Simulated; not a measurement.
# Te2Au2Cs2, PBE: a self-consistent calculation at fixed positions

Program: an electronic-structure code (development build), plane waves with its own PAW datasets. The cell is disordered. It was generated, and needn't be a real material.

## Input

Lengths are in Å, energies in eV and positions fractional. Keys for the starting density, mixing and convergence are left out.

```yaml
crystal:
  lattice:
    - [6.352591, -0.906778, 1.576694]
    - [-0.721177, 5.082731, -0.059953]
    - [0.791524, 0.204744, 6.869069]
  atoms:
    - { symbol: Te, position: [0.757845, 0.195148, 0.803212] }
    - { symbol: Te, position: [0.544544, 0.551531, 0.671656] }
    - { symbol: Au, position: [0.373111, 0.506304, 0.10361] }
    - { symbol: Au, position: [0.988911, 0.943844, 0.465448] }
    - { symbol: Cs, position: [0.566544, 0.063471, 0.332211] }
    - { symbol: Cs, position: [0.062797, 0.803307, 0.916321] }
kpoints:
  mp_grid: { grid: [3, 4, 3], shift: [0.5, 0.5, 0.5] }
magnetization:
  spin_polarized: false
scf:
  occupations: { method: fermi_dirac }
  lower_state_search: "off"
hamiltonian:
  pseudopotentials: { kind: paw }
  xc: pbe
basis:
  ecutwfc: 420
```

## Result

- Free energy: -51599.9956 eV per cell, -8599.9993 eV per atom (its zero depends on the PAW datasets)
- Energy extrapolated to zero smearing: -51599.9212 eV per cell
- Valence electrons: 88
- k-points at the start of the run: 18
- Spin: not polarised

Electrons near each atom are the smooth valence density's integral over a sphere (radii in Å: Te 1.40, Au 1.40, Cs 1.40). The spheres may overlap, only waves up to 11 Å⁻¹ are summed, and the values aren't ionic charges.

| Atom | Electrons |
|---|---|
| Te 1 | 14.09 |
| Te 2 | 14.06 |
| Au 3 | 17.72 |
| Au 4 | 17.73 |
| Cs 5 | 6.73 |
| Cs 6 | 6.71 |

Long-wave Fourier components of the smooth valence density, as the integral over the cell of the density times exp(-iG·r), in electrons:

| h k l | d, Å | Re | Im |
|---|---|---|---|
| 0 0 1 | 6.462 | -2.59 | 9.01 |
| 1 0 0 | 5.937 | -7.41 | 6.73 |
| 1 0 1 | 5.446 | -30.4 | -10.5 |
| 0 1 0 | 4.910 | -1.64 | 1.17 |
| 1 -1 0 | 4.480 | 20.0 | 7.19 |
| 0 1 1 | 4.125 | -14.5 | -8.17 |
| 1 -1 1 | 4.022 | -9.44 | 4.72 |
| 1 0 -1 | 3.755 | 6.03 | -8.40 |
| 0 1 -1 | 3.725 | -22.7 | -2.09 |
| 1 -1 -1 | 3.416 | -14.6 | 13.8 |
| 1 0 2 | 3.391 | 4.37 | 10.1 |
| 1 1 1 | 3.360 | 8.37 | 18.4 |
| 1 1 0 | 3.336 | 38.9 | 16.6 |
| 0 0 2 | 3.231 | 1.35 | -2.91 |

This state isn't known to be the ground state.
